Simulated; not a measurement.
# Cr2N2, PBEsol with spin-orbit coupling: a self-consistent calculation at fixed positions

Program: an electronic-structure code (development build), plane waves with its own PAW datasets. The cell is a known structure type with other elements put in, at an estimated volume. It was generated, and needn't be a real material.

## Input

Lengths are in Å, energies in eV and positions fractional. Keys for the starting density, mixing and convergence are left out.

```yaml
crystal:
  lattice:
    - [0.0, 4.807954, 0.0]
    - [-1.387939, 2.403977, 2.634252]
    - [1.387939, 2.403977, 2.634252]
  atoms:
    - { symbol: Cr, position: [0.08335, 0.25005, 0.24995], spin: 3, spin_axis: [0.36268, 0.62819, 0.68836] }
    - { symbol: Cr, position: [0.58335, 0.75005, 0.74995], spin: 3, spin_axis: [0.36268, 0.62819, 0.68836] }
    - { symbol: "N", position: [0.0, 0.0, 0.0] }
    - { symbol: "N", position: [0.5, 0.5, 0.5] }
kpoints:
  mp_grid: { grid: [5, 7, 7], shift: [0.5, 0.5, 0.5] }
magnetization:
  noncollinear: true
  spin_orbit: true
scf:
  occupations: { method: fermi_dirac }
hamiltonian:
  pseudopotentials: { kind: paw_fr }
  xc: pbesol
basis:
  ecutwfc: 420
```

## Result

- Free energy: -7458.0214 eV per cell, -1864.5053 eV per atom (its zero depends on the PAW datasets)
- Energy extrapolated to zero smearing: -7457.9677 eV per cell
- Valence electrons: 38
- k-points at the start of the run: 245
- Spin: spinor wavefunctions, with every site's spin moment under 0.01 μB

Electrons near each atom are the smooth valence density's integral over a sphere (radii in Å: Cr 1.40, N 1.02). The spheres may overlap, only waves up to 11 Å⁻¹ are summed, and the values aren't ionic charges.

| Atom | Electrons |
|---|---|
| Cr 1 | 14.22 |
| Cr 2 | 14.22 |
| N 3 | 4.92 |
| N 4 | 4.92 |

Long-wave Fourier components of the smooth valence density, as its integral over the cell times exp(-iG·r), in electrons:

| h k l | d, Å | Re | Im |
|---|---|---|---|
| 0 1 1 | 2.634 | -11.2 | 0.00 |
| 1 0 1 | 2.404 | -2.54 | -13.6 |
| 1 1 0 | 2.404 | -2.55 | -13.6 |
| 2 1 1 | 2.404 | -2.55 | 13.6 |
| 1 0 -1 | 1.776 | 8.88 | 9.84 |
| 1 1 2 | 1.776 | 8.87 | 9.85 |
| 1 2 1 | 1.776 | 8.88 | 9.84 |
| 1 -1 0 | 1.776 | 8.87 | 9.85 |
| 2 0 0 | 1.776 | 8.87 | -9.85 |
| 2 2 2 | 1.776 | 8.88 | -9.85 |
| 0 1 -1 | 1.388 | 9.28 | 0.00 |
| 3 1 2 | 1.388 | 9.27 | 0.00 |
| 3 2 1 | 1.388 | 9.27 | 0.00 |
| 0 2 2 | 1.317 | 8.31 | 0.00 |

This state isn't known to be the ground state.
